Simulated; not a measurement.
# TlClO4P2Pd2Sr, r2SCAN: a self-consistent calculation at fixed positions

Program: an electronic-structure code (development build), plane waves with its own PAW datasets. The cell is a stack of two films. It was generated, and needn't be a real material.

## Input

Lengths are in Å, energies in eV and positions fractional. Keys for the starting density, mixing and convergence are left out.

```yaml
crystal:
  lattice:
    - [5.541602, 0.11104, -0.049162]
    - [2.217208, 4.346445, -0.038798]
    - [-0.081833, -0.042713, 9.131978]
  atoms:
    - { symbol: Tl, position: [0.308621, 0.146485, 0.09358] }
    - { symbol: Cl, position: [0.000635, 0.829757, 0.344905] }
    - { symbol: O, position: [0.165569, 0.985854, 0.396775] }
    - { symbol: O, position: [0.671104, 0.970309, 0.402497] }
    - { symbol: O, position: [0.010622, 0.814404, 0.155568] }
    - { symbol: O, position: [0.148623, 0.52085, 0.393266] }
    - { symbol: P, position: [0.617158, 0.194199, 0.629484] }
    - { symbol: P, position: [0.217269, 0.375618, 0.750021] }
    - { symbol: Pd, position: [0.832132, 0.600084, 0.605376] }
    - { symbol: Pd, position: [0.993554, 0.988181, 0.778092] }
    - { symbol: Sr, position: [0.57498, 0.722444, 0.900805] }
kpoints:
  mp_grid: { grid: [4, 4, 2], shift: [0.5, 0.5, 0.5] }
magnetization:
  spin_polarized: false
scf:
  occupations: { method: fermi_dirac }
  lower_state_search: "off"
hamiltonian:
  pseudopotentials: { kind: paw }
  xc: r2scan
basis:
  ecutwfc: 500
```

## Result

- Free energy: -33849.6786 eV per cell, -3077.2435 eV per atom (its zero depends on the PAW datasets)
- Energy extrapolated to zero smearing: -33849.6202 eV per cell
- Valence electrons: 100
- k-points at the start of the run: 16
- Spin: not polarised

Electrons near each atom are the smooth valence density's integral over a sphere (radii in Å: Tl 1.40, Cl 1.28, O 0.95, P 1.39, Pd 1.40, Sr 1.40). The spheres may overlap, only waves up to 11 Å⁻¹ are summed, and the values aren't ionic charges.

| Atom | Electrons |
|---|---|
| Tl 1 | 11.23 |
| Cl 2 | 8.98 |
| O 3 | 5.80 |
| O 4 | 5.58 |
| O 5 | 5.57 |
| O 6 | 6.01 |
| P 7 | 4.56 |
| P 8 | 4.63 |
| Pd 9 | 17.30 |
| Pd 10 | 17.34 |
| Sr 11 | 8.14 |

Long-wave Fourier components of the smooth valence density, as its integral over the cell times exp(-iG·r), in electrons:

| h k l | d, Å | Re | Im |
|---|---|---|---|
| 0 0 1 | 9.131 | -10.7 | 13.2 |
| 1 0 0 | 4.886 | 24.7 | 1.94 |
| 0 0 2 | 4.565 | -7.34 | 0.04 |
| 1 1 0 | 4.427 | -9.28 | 4.52 |
| 1 0 -1 | 4.329 | 5.25 | -19.0 |
| 0 1 0 | 4.301 | 15.6 | 14.5 |
| 1 0 1 | 4.287 | -27.2 | -7.10 |
| 1 1 -1 | 4.014 | -4.57 | -12.3 |
| 1 1 1 | 3.953 | 15.5 | -0.57 |
| 0 1 -1 | 3.904 | 11.6 | -2.27 |
| 0 1 1 | 3.878 | 8.76 | -10.7 |
| 1 0 -2 | 3.355 | -22.2 | 1.65 |
| 1 0 2 | 3.316 | -9.12 | 1.25 |
| 1 1 -2 | 3.210 | -14.3 | -24.3 |

This state isn't known to be the ground state.
